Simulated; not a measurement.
# Au5Ba, r2SCAN: a self-consistent calculation at fixed positions

Program: an electronic-structure code (development build), plane waves with its own PAW datasets. The cell matches entry 1510547 of the Crystallography Open Database, at 1.023 times its volume per atom.

## Input

Lengths are in Å, energies in eV and positions fractional. Keys for the starting density, mixing and convergence are left out.

```yaml
crystal:
  lattice:
    - [5.73373471, 0.0, 0.0]
    - [-2.86686736, 4.96555534, 0.0]
    - [0.0, 0.0, 4.57691091]
  atoms:
    - { symbol: Au, position: [0.3333, 0.6667, 0.0] }
    - { symbol: Au, position: [0.6666, 0.3333, 0.0] }
    - { symbol: Ba, position: [0.0, 0.0, 0.0] }
    - { symbol: Au, position: [0.5, 0.0, 0.5] }
    - { symbol: Au, position: [0.5, 0.5, 0.5] }
    - { symbol: Au, position: [0.0, 0.5, 0.5] }
kpoints:
  mp_grid: { grid: [4, 4, 4], shift: [0.0, 0.0, 0.5] }
magnetization:
  spin_polarized: false
scf:
  occupations: { method: fermi_dirac }
  lower_state_search: "off"
hamiltonian:
  pseudopotentials: { kind: paw }
  xc: r2scan
basis:
  ecutwfc: 500
```

## Result

- Free energy: -71784.7419 eV per cell, -11964.1237 eV per atom (its zero depends on the PAW datasets)
- Energy extrapolated to zero smearing: -71784.6824 eV per cell
- Valence electrons: 105
- k-points at the start of the run: 14
- Spin: not polarised

Electrons near each atom are the smooth valence density's integral over a sphere (radii in Å: Au 1.40, Ba 1.40). The spheres may overlap, only waves up to 11 Å⁻¹ are summed, and the values aren't ionic charges.

| Atom | Electrons |
|---|---|
| Au 1 | 17.91 |
| Au 2 | 17.91 |
| Ba 3 | 7.36 |
| Au 4 | 17.89 |
| Au 5 | 17.89 |
| Au 6 | 17.89 |

Long-wave Fourier components of the smooth valence density, as its integral over the cell times exp(-iG·r), in electrons:

| h k l | d, Å | Re | Im |
|---|---|---|---|
| 1 -1 0 | 4.966 | -25.2 | 0.00 |
| 1 0 0 | 4.966 | -25.2 | 0.00 |
| 0 1 0 | 4.966 | -25.2 | 0.00 |
| 0 0 1 | 4.577 | -9.24 | 0.00 |
| 1 0 1 | 3.365 | 4.11 | 0.00 |
| 1 0 -1 | 3.365 | 4.11 | 0.00 |
| 1 -1 1 | 3.365 | 4.11 | 0.00 |
| 1 -1 -1 | 3.365 | 4.11 | 0.00 |
| 0 1 1 | 3.365 | 4.12 | 0.00 |
| 0 1 -1 | 3.365 | 4.12 | 0.00 |
| 2 -1 0 | 2.867 | 14.3 | 0.01 |
| 1 1 0 | 2.867 | 14.3 | 0.01 |
| 1 -2 0 | 2.867 | 14.3 | 0.01 |
| 2 -2 0 | 2.483 | 21.4 | -0.01 |

This state isn't known to be the ground state.
